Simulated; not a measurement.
# Ga4Hf, a composed functional: a self-consistent calculation at fixed positions

Program: an electronic-structure code (development build), plane waves with its own PAW datasets. The cell is a known structure type with other elements put in, then strained and with its atoms displaced. It was generated, and needn't be a real material.

## Input

Lengths are in Å, energies in eV and positions fractional. Keys for the starting density, mixing and convergence are left out.

```yaml
crystal:
  lattice:
    - [-0.046283, 4.268772, -0.090827]
    - [4.216773, -0.046283, -0.026735]
    - [2.116934, 2.218903, -5.063925]
  atoms:
    - { symbol: Ga, position: [0.768678, 0.292317, 0.464584] }
    - { symbol: Ga, position: [0.283336, 0.754223, 0.532592] }
    - { symbol: Ga, position: [0.407272, 0.292739, 0.263395] }
    - { symbol: Ga, position: [0.558265, 0.613978, 0.786315] }
    - { symbol: Hf, position: [0.975328, 0.086363, 0.943683] }
kpoints:
  mp_grid: { grid: [5, 5, 4], shift: [0.0, 0.0, 0.5] }
magnetization:
  spin_polarized: false
scf:
  occupations: { method: gaussian, width: 0.2387 }
  lower_state_search: "off"
hamiltonian:
  pseudopotentials: { kind: paw }
  xc:
    exchange: { pbe: { weight: 1.0, kappa: 0.995, mu: 0.1554 } }
    correlation: pbesol
basis:
  ecutwfc: 420
```

## Result

- Free energy: -30685.1405 eV per cell, -6137.0281 eV per atom (its zero depends on the PAW datasets)
- Energy extrapolated to zero smearing: -30685.1017 eV per cell
- Valence electrons: 78
- k-points at the start of the run: 50
- Spin: not polarised

Electrons near each atom are the smooth valence density's integral over a sphere (radii in Å: Ga 1.40, Hf 1.40). The spheres may overlap, only waves up to 11 Å⁻¹ are summed, and the values aren't ionic charges.

| Atom | Electrons |
|---|---|
| Ga 1 | 12.25 |
| Ga 2 | 12.53 |
| Ga 3 | 12.58 |
| Ga 4 | 12.44 |
| Hf 5 | 23.74 |

Long-wave Fourier components of the smooth valence density, as its integral over the cell times exp(-iG·r), in electrons:

| h k l | d, Å | Re | Im |
|---|---|---|---|
| 0 0 1 | 5.001 | 0.36 | 7.18 |
| 1 0 1 | 3.986 | 12.1 | 9.58 |
| 0 1 1 | 3.904 | -0.30 | -6.04 |
| 0 1 0 | 3.866 | 4.15 | -13.1 |
| 1 0 0 | 3.864 | 0.58 | 1.25 |
| 1 -1 0 | 3.032 | 10.7 | 8.65 |
| 1 1 1 | 2.966 | 17.6 | 9.12 |
| 1 0 2 | 2.683 | 16.2 | 10.5 |
| 0 1 2 | 2.632 | 27.4 | 1.83 |
| 1 -1 1 | 2.617 | 16.2 | 16.0 |
| 0 1 -1 | 2.598 | 27.2 | -7.15 |
| 1 1 2 | 2.596 | 30.7 | 0.45 |
| 1 0 -1 | 2.574 | 18.7 | -0.89 |
| 1 -1 -1 | 2.569 | 40.5 | 4.48 |

This state isn't known to be the ground state.
